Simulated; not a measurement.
# B4N4, a composed functional: a self-consistent calculation at fixed positions

Program: an electronic-structure code (development build), plane waves with its own PAW datasets. The cell is strained, with displaced atoms. It was generated, and needn't be a real material.

## Input

Lengths are in Å, energies in eV and positions fractional. Keys for the starting density, mixing and convergence are left out.

```yaml
crystal:
  lattice:
    - [3.648877, 2.203319, 0.014338]
    - [-1.235761, 2.23704, 0.012618]
    - [1.208791, 2.259317, 6.452822]
  atoms:
    - { symbol: B, position: [0.275809, 0.293564, 0.489741] }
    - { symbol: B, position: [0.758319, 0.764907, 0.503577] }
    - { symbol: B, position: [0.140514, 0.496005, 0.013702] }
    - { symbol: B, position: [0.707212, 0.025659, 0.998541] }
    - { symbol: "N", position: [0.980199, 0.977795, 0.000879] }
    - { symbol: "N", position: [0.487335, 0.501913, 0.024287] }
    - { symbol: "N", position: [0.452232, 0.786933, 0.497208] }
    - { symbol: "N", position: [0.867501, 0.270684, 0.512656] }
kpoints:
  mp_grid: { grid: [3, 5, 2], shift: [0, 0, 0] }
magnetization:
  spin_polarized: false
scf:
  occupations: { method: fermi_dirac }
hamiltonian:
  pseudopotentials: { kind: paw }
  xc:
    exchange: pbe
    correlation: pbe
    exx: [{ coeff: 0.219, omega: 0.607 }, { coeff: 0.054 }]
basis:
  ecutwfc: 420
```

## Result

The hybrid ran on the mesh above. Its free energy and density were then corrected to a 5×7×3 mesh, by adding the change that a PBE run showed between the two meshes.

- Free energy: -2164.7382 eV per cell, -270.5923 eV per atom (its zero depends on the PAW datasets)
- Valence electrons: 32
- k-points at the start of the run: 16
- Spin: not polarised

Electrons near each atom are the smooth valence density's integral over a sphere (radii in Å: B 1.15, N 1.02). The spheres may overlap, only waves up to 11 Å⁻¹ are summed, and the values aren't ionic charges.

| Atom | Electrons |
|---|---|
| B 1 | 3.72 |
| B 2 | 5.42 |
| B 3 | 4.23 |
| B 4 | 5.00 |
| N 5 | 5.85 |
| N 6 | 5.30 |
| N 7 | 5.60 |
| N 8 | 5.52 |

Long-wave Fourier components of the smooth valence density, as its integral over the cell times exp(-iG·r), in electrons:

| h k l | d, Å | Re | Im |
|---|---|---|---|
| 0 0 1 | 6.439 | -0.05 | -0.73 |
| 1 0 1 | 4.052 | 1.38 | -0.51 |
| 1 0 0 | 4.036 | -0.82 | 2.47 |
| 0 0 2 | 3.220 | 20.0 | -1.72 |
| 1 0 2 | 3.033 | -0.13 | 2.45 |
| 1 0 -1 | 3.014 | 2.06 | -1.90 |
| 0 1 1 | 2.510 | 0.20 | 0.72 |
| 0 1 0 | 2.500 | 0.25 | 0.37 |
| 1 1 1 | 2.228 | 4.26 | 6.19 |
| 1 0 3 | 2.210 | 0.67 | 0.71 |
| 0 1 2 | 2.204 | 0.03 | 1.25 |
| 1 0 -2 | 2.198 | -0.61 | 1.23 |
| 0 1 -1 | 2.185 | -0.18 | -0.17 |
| 1 -1 0 | 2.154 | 2.24 | 4.86 |

This state isn't known to be the ground state.
